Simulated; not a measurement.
# Cl2Ru2Er, revPBE: a self-consistent calculation at fixed positions

Program: an electronic-structure code (development build), plane waves with its own PAW datasets. The cell is a known structure type with other elements put in, at an estimated volume. It was generated, and needn't be a real material.

## Input

Lengths are in Å, energies in eV and positions fractional. Keys for the starting density, mixing and convergence are left out.

```yaml
crystal:
  lattice:
    - [0.0, 4.354169, 0.0]
    - [4.354169, 0.0, 0.0]
    - [2.177085, 2.177085, -5.306441]
  atoms:
    - { symbol: Cl, position: [0.378, 0.378, 0.244] }
    - { symbol: Cl, position: [0.622, 0.622, 0.756] }
    - { symbol: Ru, position: [0.75, 0.25, 0.5] }
    - { symbol: Ru, position: [0.25, 0.75, 0.5] }
    - { symbol: Er, position: [0.0, 0.0, 0.0] }
kpoints:
  mp_grid: { grid: [5, 5, 4], shift: [0.5, 0.5, 0.0] }
magnetization:
  spin_polarized: false
scf:
  occupations: { method: fermi_dirac }
  lower_state_search: "off"
hamiltonian:
  pseudopotentials: { kind: paw }
  xc: revpbe
basis:
  ecutwfc: 420
```

## Result

- Free energy: -26024.4982 eV per cell, -5204.8996 eV per atom (its zero depends on the PAW datasets)
- Energy extrapolated to zero smearing: -26024.1170 eV per cell
- Valence electrons: 68
- k-points at the start of the run: 33
- Spin: not polarised

Electrons near each atom are the smooth valence density's integral over a sphere (radii in Å: Cl 1.28, Ru 1.40, Er 1.40). The spheres may overlap, only waves up to 11 Å⁻¹ are summed, and the values aren't ionic charges.

| Atom | Electrons |
|---|---|
| Cl 1 | 6.30 |
| Cl 2 | 6.30 |
| Ru 3 | 14.91 |
| Ru 4 | 14.91 |
| Er 5 | 19.89 |

Long-wave Fourier components of the smooth valence density, as its integral over the cell times exp(-iG·r), in electrons:

| h k l | d, Å | Re | Im |
|---|---|---|---|
| 0 0 1 | 5.306 | -7.86 | 0.00 |
| 0 1 1 | 4.028 | 10.2 | 0.00 |
| 1 0 1 | 4.028 | 10.2 | 0.00 |
| 0 1 0 | 4.028 | 10.2 | 0.00 |
| 1 0 0 | 4.028 | 10.2 | 0.00 |
| 1 1 1 | 3.079 | 2.17 | 0.00 |
| 1 -1 0 | 3.079 | 2.17 | 0.00 |
| 0 1 2 | 2.746 | 17.6 | 0.00 |
| 1 0 2 | 2.746 | 17.6 | 0.00 |
| 0 1 -1 | 2.746 | 17.6 | 0.00 |
| 1 0 -1 | 2.746 | 17.6 | 0.00 |
| 1 -1 1 | 2.663 | 30.9 | 0.00 |
| 1 -1 -1 | 2.663 | 30.9 | 0.00 |
| 1 1 0 | 2.663 | 30.9 | 0.00 |

This state isn't known to be the ground state.
